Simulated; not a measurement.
# K6Os3Br18, PBE: a self-consistent calculation at fixed positions

Program: an electronic-structure code (development build), plane waves with its own PAW datasets. The cell is a slab in vacuum. It was generated, and needn't be a real material.

## Input

Lengths are in Å, energies in eV and positions fractional. Keys for the starting density, mixing and convergence are left out.

```yaml
crystal:
  lattice:
    - [7.183436, 0.0, 0.0]
    - [3.784126, 6.311021, 0.0]
    - [0.0, 0.0, 31.49524388]
  atoms:
    - { symbol: K, position: [0.587897, 0.42959, 0.35771475] }
    - { symbol: K, position: [0.984812, 0.689278, 0.53396238] }
    - { symbol: K, position: [0.450113, 0.920122, 0.71794281] }
    - { symbol: K, position: [0.809985, 0.810952, 0.2746898] }
    - { symbol: K, position: [0.31334, 0.053796, 0.45787483] }
    - { symbol: K, position: [0.703921, 0.307798, 0.6463348] }
    - { symbol: Os, position: [0.196072, 0.09532, 0.31053495] }
    - { symbol: Os, position: [0.734163, 0.307063, 0.50424419] }
    - { symbol: Os, position: [0.042174, 0.595897, 0.68386099] }
    - { symbol: Br, position: [0.044525, 0.450046, 0.35605317] }
    - { symbol: Br, position: [0.496744, 0.617197, 0.54330898] }
    - { symbol: Br, position: [0.943525, 0.912143, 0.72466875] }
    - { symbol: Br, position: [0.584768, 0.91433, 0.363041] }
    - { symbol: Br, position: [0.006272, 0.142178, 0.54559785] }
    - { symbol: Br, position: [0.437902, 0.448759, 0.72373533] }
    - { symbol: Br, position: [0.339722, 0.824561, 0.2739758] }
    - { symbol: Br, position: [0.84618, 0.020452, 0.46207036] }
    - { symbol: Br, position: [0.151281, 0.354169, 0.63916825] }
    - { symbol: Br, position: [0.880297, 0.27094, 0.26988202] }
    - { symbol: Br, position: [0.329404, 0.558635, 0.44664016] }
    - { symbol: Br, position: [0.674466, 0.783641, 0.6413536] }
    - { symbol: Br, position: [0.361498, 0.292028, 0.27225052] }
    - { symbol: Br, position: [0.824993, 0.512148, 0.46616503] }
    - { symbol: Br, position: [0.181642, 0.749143, 0.63729963] }
    - { symbol: Br, position: [0.058161, 0.953394, 0.36275611] }
    - { symbol: Br, position: [0.519463, 0.149008, 0.55480112] }
    - { symbol: Br, position: [0.947591, 0.415861, 0.73011798] }
kpoints:
  mp_grid: { grid: [3, 3, 1], shift: [0.5, 0.5, 0.0] }
magnetization:
  spin_polarized: false
scf:
  occupations: { method: methfessel_paxton, width: 0.0124 }
  lower_state_search: "off"
hamiltonian:
  pseudopotentials: { kind: paw }
  xc: pbe
efield:
  axis: 3
  dipole_correction: true
basis:
  ecutwfc: 420
```

## Result

- Free energy: -93492.1399 eV per cell, -3462.6718 eV per atom (its zero depends on the PAW datasets)
- Energy extrapolated to zero smearing: -93492.1397 eV per cell
- Valence electrons: 228
- k-points at the start of the run: 5
- Spin: not polarised

Electrons near each atom are the smooth valence density's integral over a sphere (radii in Å: K 1.40, Os 1.40, Br 1.40). The spheres may overlap, only waves up to 11 Å⁻¹ are summed, and the values aren't ionic charges.

| Atom | Electrons |
|---|---|
| K 1 | 7.81 |
| K 2 | 7.84 |
| K 3 | 7.84 |
| K 4 | 7.81 |
| K 5 | 7.80 |
| K 6 | 7.83 |
| Os 7 | 15.17 |
| Os 8 | 15.33 |
| Os 9 | 15.32 |
| Br 10 | 6.07 |
| Br 11 | 6.19 |
| Br 12 | 6.17 |
| Br 13 | 6.05 |
| Br 14 | 6.47 |
| Br 15 | 6.05 |
| Br 16 | 6.63 |
| Br 17 | 6.30 |
| Br 18 | 6.61 |
| Br 19 | 6.22 |
| Br 20 | 6.04 |
| Br 21 | 6.09 |
| Br 22 | 6.09 |
| Br 23 | 6.30 |
| Br 24 | 6.25 |
| Br 25 | 6.15 |
| Br 26 | 6.04 |
| Br 27 | 6.27 |

Long-wave Fourier components of the smooth valence density, as its integral over the cell times exp(-iG·r), in electrons:

| h k l | d, Å | Re | Im |
|---|---|---|---|
| 0 0 1 | 31.495 | -132 | 0.57 |
| 0 0 2 | 15.748 | -23.3 | -3.19 |
| 0 0 3 | 10.498 | 49.1 | 3.58 |
| 0 0 4 | 7.874 | 32.8 | 0.36 |
| 1 1 0 | 6.324 | 2.23 | -7.31 |
| 0 1 0 | 6.311 | -6.02 | -9.87 |
| 0 0 5 | 6.299 | -70.1 | -2.23 |
| 1 1 1 | 6.201 | -33.7 | 1.15 |
| 1 1 -1 | 6.201 | 11.7 | 6.91 |
| 0 1 1 | 6.188 | -8.44 | -14.6 |
| 0 1 -1 | 6.188 | 21.6 | 35.5 |
| 1 0 0 | 6.161 | 17.2 | 2.62 |
| 1 0 1 | 6.046 | -15.3 | -2.53 |
| 1 0 -1 | 6.046 | 0.94 | -16.8 |

This state isn't known to be the ground state.
